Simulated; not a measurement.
# Pr2S6Yb2, PBE: a self-consistent calculation at fixed positions

Program: an electronic-structure code (development build), plane waves with its own PAW datasets. The cell is a known structure type with other elements put in, then strained and with its atoms displaced. It was generated, and needn't be a real material.

## Input

Lengths are in Å, energies in eV and positions fractional. Keys for the starting density, mixing and convergence are left out.

```yaml
crystal:
  lattice:
    - [3.739277, 0.000687, -0.059141]
    - [1.868522, -6.105039, -0.137225]
    - [0.145349, -0.162773, -9.130598]
  atoms:
    - { symbol: Pr, position: [0.805903, 0.51517, 0.740388] }
    - { symbol: Pr, position: [0.284526, 0.497079, 0.253952] }
    - { symbol: S, position: [0.398309, 0.28727, 0.956394] }
    - { symbol: S, position: [0.557227, 0.728623, 0.437657] }
    - { symbol: S, position: [0.642366, 0.72577, 0.088906] }
    - { symbol: S, position: [0.369711, 0.286009, 0.547219] }
    - { symbol: Yb, position: [0.96463, 0.022956, 0.004127] }
    - { symbol: Yb, position: [0.003057, 0.016352, 0.477235] }
    - { symbol: S, position: [0.051211, 0.836147, 0.778139] }
    - { symbol: S, position: [0.897963, 0.195547, 0.251161] }
kpoints:
  mp_grid: { grid: [5, 3, 2], shift: [0.5, 0.5, 0.0] }
magnetization:
  spin_polarized: false
scf:
  occupations: { method: fermi_dirac }
  lower_state_search: "off"
hamiltonian:
  pseudopotentials: { kind: paw }
  xc: pbe
basis:
  ecutwfc: 420
```

## Result

- Free energy: -46887.0498 eV per cell, -4688.7050 eV per atom (its zero depends on the PAW datasets)
- Energy extrapolated to zero smearing: -46886.5791 eV per cell
- Valence electrons: 110
- k-points at the start of the run: 16
- Spin: not polarised

Electrons near each atom are the smooth valence density's integral over a sphere (radii in Å: Pr 1.40, S 1.32, Yb 1.40). The spheres may overlap, only waves up to 11 Å⁻¹ are summed, and the values aren't ionic charges.

| Atom | Electrons |
|---|---|
| Pr 1 | 10.41 |
| Pr 2 | 10.55 |
| S 3 | 5.51 |
| S 4 | 5.50 |
| S 5 | 5.43 |
| S 6 | 5.46 |
| Yb 7 | 22.45 |
| Yb 8 | 22.44 |
| S 9 | 5.52 |
| S 10 | 5.71 |

Long-wave Fourier components of the smooth valence density, as its integral over the cell times exp(-iG·r), in electrons:

| h k l | d, Å | Re | Im |
|---|---|---|---|
| 0 0 1 | 9.123 | -0.20 | -5.89 |
| 0 1 0 | 6.103 | 22.7 | -4.74 |
| 0 1 1 | 5.157 | -1.80 | -3.08 |
| 0 1 -1 | 4.991 | 4.17 | 1.96 |
| 0 0 2 | 4.561 | 25.5 | 4.55 |
| 0 1 2 | 3.717 | 45.1 | -0.77 |
| 0 1 -2 | 3.593 | 44.2 | -11.7 |
| 1 0 0 | 3.575 | 31.9 | 3.65 |
| 1 1 0 | 3.573 | 33.3 | 0.25 |
| 1 1 1 | 3.374 | 4.06 | -1.52 |
| 1 0 1 | 3.352 | -5.53 | 7.28 |
| 1 0 -1 | 3.306 | 7.12 | 3.33 |
| 1 1 -1 | 3.282 | -3.72 | 11.8 |
| 0 2 0 | 3.051 | 29.8 | -7.45 |

This state isn't known to be the ground state.
